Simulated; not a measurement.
# Sr2W2I2, PBE: a self-consistent calculation at fixed positions

Program: an electronic-structure code (development build), plane waves with its own PAW datasets. The cell is a known structure type with other elements put in, at an estimated volume. It was generated, and needn't be a real material.

## Input

Lengths are in Å, energies in eV and positions fractional. Keys for the starting density, mixing and convergence are left out.

```yaml
crystal:
  lattice:
    - [4.600589, 0.0, 0.0]
    - [0.0, 4.600589, 0.0]
    - [0.0, 0.0, 8.893841]
  atoms:
    - { symbol: Sr, position: [0.0, 0.5, 0.2] }
    - { symbol: Sr, position: [0.5, 0.0, 0.8] }
    - { symbol: W, position: [0.0, 0.0, 0.0] }
    - { symbol: W, position: [0.5, 0.5, 0.0] }
    - { symbol: I, position: [0.0, 0.5, 0.7] }
    - { symbol: I, position: [0.5, 0.0, 0.3] }
kpoints:
  mp_grid: { grid: [4, 4, 2], shift: [0.0, 0.0, 0.0] }
magnetization:
  spin_polarized: false
scf:
  occupations: { method: fermi_dirac }
  lower_state_search: "off"
hamiltonian:
  pseudopotentials: { kind: paw }
  xc: pbe
basis:
  ecutwfc: 420
```

## Result

- Free energy: -42876.5304 eV per cell, -7146.0884 eV per atom (its zero depends on the PAW datasets)
- Energy extrapolated to zero smearing: -42876.3450 eV per cell
- Valence electrons: 82
- k-points at the start of the run: 12
- Spin: not polarised

Electrons near each atom are the smooth valence density's integral over a sphere (radii in Å: Sr 1.40, W 1.40, I 1.40). The spheres may overlap, only waves up to 11 Å⁻¹ are summed, and the values aren't ionic charges.

| Atom | Electrons |
|---|---|
| Sr 1 | 8.33 |
| Sr 2 | 8.33 |
| W 3 | 12.24 |
| W 4 | 12.24 |
| I 5 | 15.08 |
| I 6 | 15.08 |

Long-wave Fourier components of the smooth valence density, as its integral over the cell times exp(-iG·r), in electrons:

| h k l | d, Å | Re | Im |
|---|---|---|---|
| 0 0 1 | 8.894 | 21.6 | 0.00 |
| 0 0 2 | 4.447 | -11.4 | 0.00 |
| 0 1 1 | 4.086 | 0.00 | -12.0 |
| 0 1 -1 | 4.086 | 0.00 | 12.0 |
| 1 0 1 | 4.086 | 0.00 | 12.0 |
| 1 0 -1 | 4.086 | 0.00 | -12.0 |
| 1 1 0 | 3.253 | -15.8 | 0.00 |
| 1 -1 0 | 3.253 | -15.8 | 0.00 |
| 0 1 2 | 3.197 | 0.00 | 18.5 |
| 0 1 -2 | 3.197 | 0.00 | -18.5 |
| 1 0 2 | 3.197 | 0.00 | -18.5 |
| 1 0 -2 | 3.197 | 0.00 | 18.5 |
| 1 1 1 | 3.055 | 18.3 | 0.00 |
| 1 1 -1 | 3.055 | 18.3 | 0.00 |

This state isn't known to be the ground state.
